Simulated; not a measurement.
# P2Na6, PBE: a self-consistent calculation at fixed positions

Program: an electronic-structure code (development build), plane waves with its own PAW datasets. The cell is strained, with displaced atoms. It was generated, and needn't be a real material.

## Input

Lengths are in Å, energies in eV and positions fractional. Keys for the starting density, mixing and convergence are left out.

```yaml
crystal:
  lattice:
    - [5.022224, 0.006822, -0.001409]
    - [-2.505204, 4.335942, -0.005211]
    - [-0.002489, -0.012066, 8.816678]
  atoms:
    - { symbol: P, position: [0.35196, 0.642356, 0.253575] }
    - { symbol: P, position: [0.65607, 0.318298, 0.736294] }
    - { symbol: Na, position: [0.023188, 0.017253, 0.258824] }
    - { symbol: Na, position: [0.002855, 0.998979, 0.731518] }
    - { symbol: Na, position: [0.328472, 0.653168, 0.577846] }
    - { symbol: Na, position: [0.656004, 0.336857, 0.091686] }
    - { symbol: Na, position: [0.327241, 0.683008, 0.927985] }
    - { symbol: Na, position: [0.647163, 0.323018, 0.404487] }
kpoints:
  mp_grid: { grid: [4, 4, 2], shift: [0.0, 0.5, 0.0] }
magnetization:
  spin_polarized: false
scf:
  occupations: { method: fermi_dirac }
  lower_state_search: "off"
hamiltonian:
  pseudopotentials: { kind: paw }
  xc: pbe
basis:
  ecutwfc: 420
```

## Result

- Free energy: -10432.5105 eV per cell, -1304.0638 eV per atom (its zero depends on the PAW datasets)
- Energy extrapolated to zero smearing: -10432.5095 eV per cell
- Valence electrons: 64
- k-points at the start of the run: 16
- Spin: not polarised

Electrons near each atom are the smooth valence density's integral over a sphere (radii in Å: P 1.39, Na 1.40). The spheres may overlap, only waves up to 11 Å⁻¹ are summed, and the values aren't ionic charges.

| Atom | Electrons |
|---|---|
| P 1 | 4.32 |
| P 2 | 4.26 |
| Na 3 | 8.34 |
| Na 4 | 8.33 |
| Na 5 | 8.29 |
| Na 6 | 8.27 |
| Na 7 | 8.26 |
| Na 8 | 8.31 |

Long-wave Fourier components of the smooth valence density, as its integral over the cell times exp(-iG·r), in electrons:

| h k l | d, Å | Re | Im |
|---|---|---|---|
| 0 0 1 | 8.817 | -1.72 | -1.75 |
| 0 0 2 | 4.408 | -7.00 | -1.53 |
| 1 0 0 | 4.352 | -4.75 | -2.16 |
| 1 -1 0 | 4.342 | -2.17 | -0.94 |
| 0 1 0 | 4.339 | -3.15 | -1.33 |
| 1 0 -1 | 3.905 | -7.57 | -1.70 |
| 1 0 1 | 3.900 | 5.86 | 1.82 |
| 0 1 -1 | 3.897 | 8.09 | -0.19 |
| 1 -1 1 | 3.896 | -9.70 | -1.38 |
| 1 -1 -1 | 3.894 | 5.52 | 0.27 |
| 0 1 1 | 3.889 | -9.31 | 2.35 |
| 1 0 -2 | 3.100 | -18.1 | -0.83 |
| 0 1 -2 | 3.097 | -17.5 | 2.52 |
| 1 -1 2 | 3.095 | -17.9 | 0.50 |

This state isn't known to be the ground state.
